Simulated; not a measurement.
# Cs2Au2Te2, PBE: a self-consistent calculation at fixed positions

Program: an electronic-structure code (development build), plane waves with its own PAW datasets. The cell is strained, with displaced atoms. It was generated, and needn't be a real material.

## Input

Lengths are in Å, energies in eV and positions fractional. Keys for the starting density, mixing and convergence are left out.

```yaml
crystal:
  lattice:
    - [6.057088, -0.043058, -0.03165]
    - [-0.036929, 5.276743, -0.13952]
    - [-0.036548, -0.187843, 7.179554]
  atoms:
    - { symbol: Cs, position: [0.244395, 0.500001, 0.708017] }
    - { symbol: Cs, position: [0.750778, 0.505931, 0.292141] }
    - { symbol: Au, position: [0.992669, 0.998507, 0.001747] }
    - { symbol: Au, position: [0.500084, 0.993172, 0.000757] }
    - { symbol: Te, position: [0.249478, 0.001172, 0.291065] }
    - { symbol: Te, position: [0.750864, 0.997616, 0.702978] }
kpoints:
  mp_grid: { grid: [3, 4, 3], shift: [0.5, 0.5, 0.0] }
magnetization:
  spin_polarized: false
scf:
  occupations: { method: fermi_dirac }
  lower_state_search: "off"
hamiltonian:
  pseudopotentials: { kind: paw }
  xc: pbe
basis:
  ecutwfc: 420
```

## Result

- Free energy: -51604.3155 eV per cell, -8600.7193 eV per atom (its zero depends on the PAW datasets)
- Energy extrapolated to zero smearing: -51604.3155 eV per cell
- Valence electrons: 88
- k-points at the start of the run: 18
- Spin: not polarised

Electrons near each atom are the smooth valence density's integral over a sphere (radii in Å: Cs 1.40, Au 1.40, Te 1.40). The spheres may overlap, only waves up to 11 Å⁻¹ are summed, and the values aren't ionic charges.

| Atom | Electrons |
|---|---|
| Cs 1 | 6.69 |
| Cs 2 | 6.69 |
| Au 3 | 17.91 |
| Au 4 | 17.89 |
| Te 5 | 14.22 |
| Te 6 | 14.20 |

Long-wave Fourier components of the smooth valence density, as the integral over the cell of the density times exp(-iG·r), in electrons:

| h k l | d, Å | Re | Im |
|---|---|---|---|
| 0 0 1 | 7.172 | 23.1 | -0.41 |
| 1 0 0 | 6.056 | 0.36 | 0.79 |
| 0 1 0 | 5.271 | 46.6 | 1.17 |
| 1 0 -1 | 4.652 | 13.6 | 0.17 |
| 1 0 1 | 4.603 | -13.8 | 0.34 |
| 0 1 -1 | 4.358 | 26.0 | 1.06 |
| 0 1 1 | 4.144 | 25.2 | 0.33 |
| 1 -1 0 | 4.005 | 0.35 | 1.14 |
| 1 1 0 | 3.948 | -0.53 | 0.19 |
| 0 0 2 | 3.586 | 1.29 | -1.12 |
| 1 -1 1 | 3.546 | -28.3 | 0.45 |
| 1 1 -1 | 3.529 | 28.2 | -0.10 |
| 1 -1 -1 | 3.449 | 27.4 | 0.91 |
| 1 1 1 | 3.392 | -26.9 | -0.31 |

This state isn't known to be the ground state.
